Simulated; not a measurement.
# Tl3Cs3SnSi2, a composed functional: a self-consistent calculation at fixed positions

Program: an electronic-structure code (development build), plane waves with its own PAW datasets. The cell is a crystal's, with a point defect. It was generated, and needn't be a real material.

## Input

Lengths are in Å, energies in eV and positions fractional. Keys for the starting density, mixing and convergence are left out.

```yaml
crystal:
  lattice:
    - [4.160119, 7.362986, 0.084976]
    - [-4.406122, 7.505016, -0.208396]
    - [0.179785, -0.043668, 5.031269]
  atoms:
    - { symbol: Tl, position: [0.325495, 0.339644, 0.445427] }
    - { symbol: Tl, position: [0.657952, 0.656931, 0.474477] }
    - { symbol: Tl, position: [0.988724, 0.979396, 0.966949] }
    - { symbol: Cs, position: [0.539165, 0.47447, 0.942654] }
    - { symbol: Cs, position: [0.386343, 0.015318, 0.931733] }
    - { symbol: Cs, position: [0.031109, 0.535402, 0.978133] }
    - { symbol: Sn, position: [0.22693, 0.737534, 0.461095] }
    - { symbol: Si, position: [0.77978, 0.967997, 0.500088] }
    - { symbol: Si, position: [0.987838, 0.220115, 0.522727] }
kpoints:
  mp_grid: { grid: [3, 3, 4], shift: [0.0, 0.5, 0.0] }
magnetization:
  spin_polarized: false
scf:
  occupations: { method: fermi_dirac }
  lower_state_search: "off"
hamiltonian:
  pseudopotentials: { kind: paw }
  xc: { exchange: { rpw86: 0.48, b88: 0.52 }, correlation: pbe }
basis:
  ecutwfc: 420
```

## Result

- Free energy: -58986.6608 eV per cell, -6554.0734 eV per atom (its zero depends on the PAW datasets)
- Energy extrapolated to zero smearing: -58986.5656 eV per cell
- Valence electrons: 88
- k-points at the start of the run: 19
- Spin: not polarised

Electrons near each atom are the smooth valence density's integral over a sphere (radii in Å: Tl 1.40, Cs 1.40, Sn 1.40, Si 1.40). The spheres may overlap, only waves up to 11 Å⁻¹ are summed, and the values aren't ionic charges.

| Atom | Electrons |
|---|---|
| Tl 1 | 11.29 |
| Tl 2 | 11.26 |
| Tl 3 | 11.25 |
| Cs 4 | 6.72 |
| Cs 5 | 6.71 |
| Cs 6 | 6.72 |
| Sn 7 | 12.17 |
| Si 8 | 2.76 |
| Si 9 | 2.76 |

Long-wave Fourier components of the smooth valence density, as its integral over the cell times exp(-iG·r), in electrons:

| h k l | d, Å | Re | Im |
|---|---|---|---|
| 0 1 0 | 7.514 | -5.21 | 11.1 |
| 1 1 0 | 7.430 | 8.72 | 2.65 |
| 1 0 0 | 7.308 | 0.30 | -13.1 |
| 0 0 1 | 5.022 | -9.25 | -0.06 |
| 1 2 0 | 4.347 | 16.3 | 9.67 |
| 0 1 -1 | 4.315 | 10.7 | -11.9 |
| 1 -1 0 | 4.274 | 14.4 | -2.11 |
| 1 0 1 | 4.243 | 7.87 | 7.18 |
| 2 1 0 | 4.227 | 21.9 | 2.48 |
| 1 1 -1 | 4.190 | 0.22 | -1.69 |
| 1 1 1 | 4.131 | 5.86 | 0.48 |
| 0 1 1 | 4.048 | 13.4 | -3.27 |
| 1 0 -1 | 4.042 | 13.9 | 4.24 |
| 0 2 0 | 3.757 | 3.83 | -0.79 |

This state isn't known to be the ground state.
